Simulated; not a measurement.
# BeSn2Cd8Zr2, r2SCAN: a self-consistent calculation at fixed positions

Program: an electronic-structure code (development build), plane waves with its own PAW datasets. The cell is a stack of two films. It was generated, and needn't be a real material.

## Input

Lengths are in Å, energies in eV and positions fractional. Keys for the starting density, mixing and convergence are left out.

```yaml
crystal:
  lattice:
    - [4.44862, -0.012969, -0.040308]
    - [0.012811, -4.340733, 0.051524]
    - [-0.13726, -0.177616, 14.930277]
  atoms:
    - { symbol: Be, position: [0.635337, 0.454435, 0.017446] }
    - { symbol: Sn, position: [0.131375, 0.940452, 0.117507] }
    - { symbol: Sn, position: [0.569897, 0.397208, 0.338812] }
    - { symbol: Cd, position: [0.129722, 0.376253, 0.235967] }
    - { symbol: Cd, position: [0.561042, 0.880295, 0.220184] }
    - { symbol: Cd, position: [0.989446, 0.285998, 0.474887] }
    - { symbol: Cd, position: [0.058876, 0.275489, 0.755785] }
    - { symbol: Cd, position: [0.52202, 0.335922, 0.612379] }
    - { symbol: Cd, position: [0.517217, 0.214299, 0.890435] }
    - { symbol: Cd, position: [0.509095, 0.768611, 0.472899] }
    - { symbol: Cd, position: [0.409401, 0.769095, 0.752851] }
    - { symbol: Zr, position: [0.969957, 0.795989, 0.595552] }
    - { symbol: Zr, position: [0.006894, 0.783167, 0.901316] }
kpoints:
  mp_grid: { grid: [4, 4, 2], shift: [0.5, 0.0, 0.0] }
magnetization:
  spin_polarized: false
scf:
  occupations: { method: fermi_dirac }
  lower_state_search: "off"
hamiltonian:
  pseudopotentials: { kind: paw }
  xc: r2scan
basis:
  ecutwfc: 500
```

## Result

- Free energy: -86700.4644 eV per cell, -6669.2665 eV per atom (its zero depends on the PAW datasets)
- Energy extrapolated to zero smearing: -86700.3440 eV per cell
- Valence electrons: 214
- k-points at the start of the run: 16
- Spin: not polarised

Electrons near each atom are the smooth valence density's integral over a sphere (radii in Å: Be 1.31, Sn 1.40, Cd 1.40, Zr 1.40). The spheres may overlap, only waves up to 11 Å⁻¹ are summed, and the values aren't ionic charges.

| Atom | Electrons |
|---|---|
| Be 1 | 1.39 |
| Sn 2 | 12.38 |
| Sn 3 | 12.54 |
| Cd 4 | 19.00 |
| Cd 5 | 19.01 |
| Cd 6 | 18.93 |
| Cd 7 | 18.94 |
| Cd 8 | 18.92 |
| Cd 9 | 18.98 |
| Cd 10 | 18.97 |
| Cd 11 | 18.95 |
| Zr 12 | 10.02 |
| Zr 13 | 9.84 |

Long-wave Fourier components of the smooth valence density, as its integral over the cell times exp(-iG·r), in electrons:

| h k l | d, Å | Re | Im |
|---|---|---|---|
| 0 0 1 | 14.925 | -27.4 | 11.6 |
| 0 0 2 | 7.463 | -26.5 | 2.39 |
| 0 0 3 | 4.975 | -40.4 | 17.2 |
| 1 0 0 | 4.448 | -21.6 | -15.8 |
| 0 1 0 | 4.340 | -2.35 | -16.5 |
| 1 0 -1 | 4.284 | 3.17 | -8.67 |
| 1 0 1 | 4.242 | 12.3 | -14.1 |
| 0 1 1 | 4.194 | 28.8 | 3.96 |
| 0 1 -1 | 4.141 | 14.8 | 5.41 |
| 1 0 -2 | 3.852 | 13.8 | 31.4 |
| 0 1 2 | 3.791 | 15.9 | -4.48 |
| 1 0 2 | 3.790 | -3.15 | 9.95 |
| 0 0 4 | 3.731 | 25.6 | 21.7 |
| 0 1 -2 | 3.713 | -8.64 | 11.3 |

This state isn't known to be the ground state.
